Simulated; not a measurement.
# Zr2Ti2As2, PBE: a self-consistent calculation at fixed positions

Program: an electronic-structure code (development build), plane waves with its own PAW datasets. The cell matches entry 4000091 of the Crystallography Open Database, at 1.032 times its volume per atom.

## Input

Lengths are in Å, energies in eV and positions fractional. Keys for the starting density, mixing and convergence are left out.

```yaml
crystal:
  lattice:
    - [0.0, 3.833457, 0.0]
    - [3.833457, 0.0, 0.0]
    - [1.916729, 1.916729, -7.480335]
  atoms:
    - { symbol: Zr, position: [0.32097, 0.32097, 0.35806] }
    - { symbol: Zr, position: [0.67903, 0.67903, 0.64194] }
    - { symbol: Ti, position: [0.5, 0.0, 0.0] }
    - { symbol: Ti, position: [0.0, 0.5, 0.0] }
    - { symbol: As, position: [0.13029, 0.13029, 0.73942] }
    - { symbol: As, position: [0.86971, 0.86971, 0.26058] }
kpoints:
  mp_grid: { grid: [5, 5, 3], shift: [0.5, 0.5, 0.5] }
magnetization:
  spin_polarized: false
scf:
  occupations: { method: fermi_dirac }
  lower_state_search: "off"
hamiltonian:
  pseudopotentials: { kind: paw }
  xc: pbe
basis:
  ecutwfc: 420
```

## Result

- Free energy: -23085.2706 eV per cell, -3847.5451 eV per atom (its zero depends on the PAW datasets)
- Energy extrapolated to zero smearing: -23085.2114 eV per cell
- Valence electrons: 78
- k-points at the start of the run: 24
- Spin: not polarised

Electrons near each atom are the smooth valence density's integral over a sphere (radii in Å: Zr 1.40, Ti 1.40, As 1.40). The spheres may overlap, only waves up to 11 Å⁻¹ are summed, and the values aren't ionic charges.

| Atom | Electrons |
|---|---|
| Zr 1 | 10.02 |
| Zr 2 | 10.02 |
| Ti 3 | 11.06 |
| Ti 4 | 11.06 |
| As 5 | 14.40 |
| As 6 | 14.40 |

Long-wave Fourier components of the smooth valence density, as its integral over the cell times exp(-iG·r), in electrons:

| h k l | d, Å | Re | Im |
|---|---|---|---|
| 0 0 1 | 7.480 | 6.84 | 0.00 |
| 0 0 2 | 3.740 | -8.56 | 0.00 |
| 0 1 0 | 3.713 | 9.10 | 0.00 |
| 0 1 1 | 3.713 | 9.10 | 0.00 |
| 1 0 0 | 3.713 | 9.10 | 0.00 |
| 1 0 1 | 3.713 | 9.10 | 0.00 |
| 0 1 2 | 3.039 | -4.15 | 0.00 |
| 1 0 2 | 3.039 | -4.15 | 0.00 |
| 0 1 -1 | 3.039 | -4.15 | 0.00 |
| 1 0 -1 | 3.039 | -4.15 | 0.00 |
| 1 1 1 | 2.711 | 15.8 | 0.00 |
| 1 -1 0 | 2.711 | 15.8 | 0.00 |
| 1 1 0 | 2.549 | -19.7 | 0.00 |
| 1 1 2 | 2.549 | -19.7 | 0.00 |

This state isn't known to be the ground state.
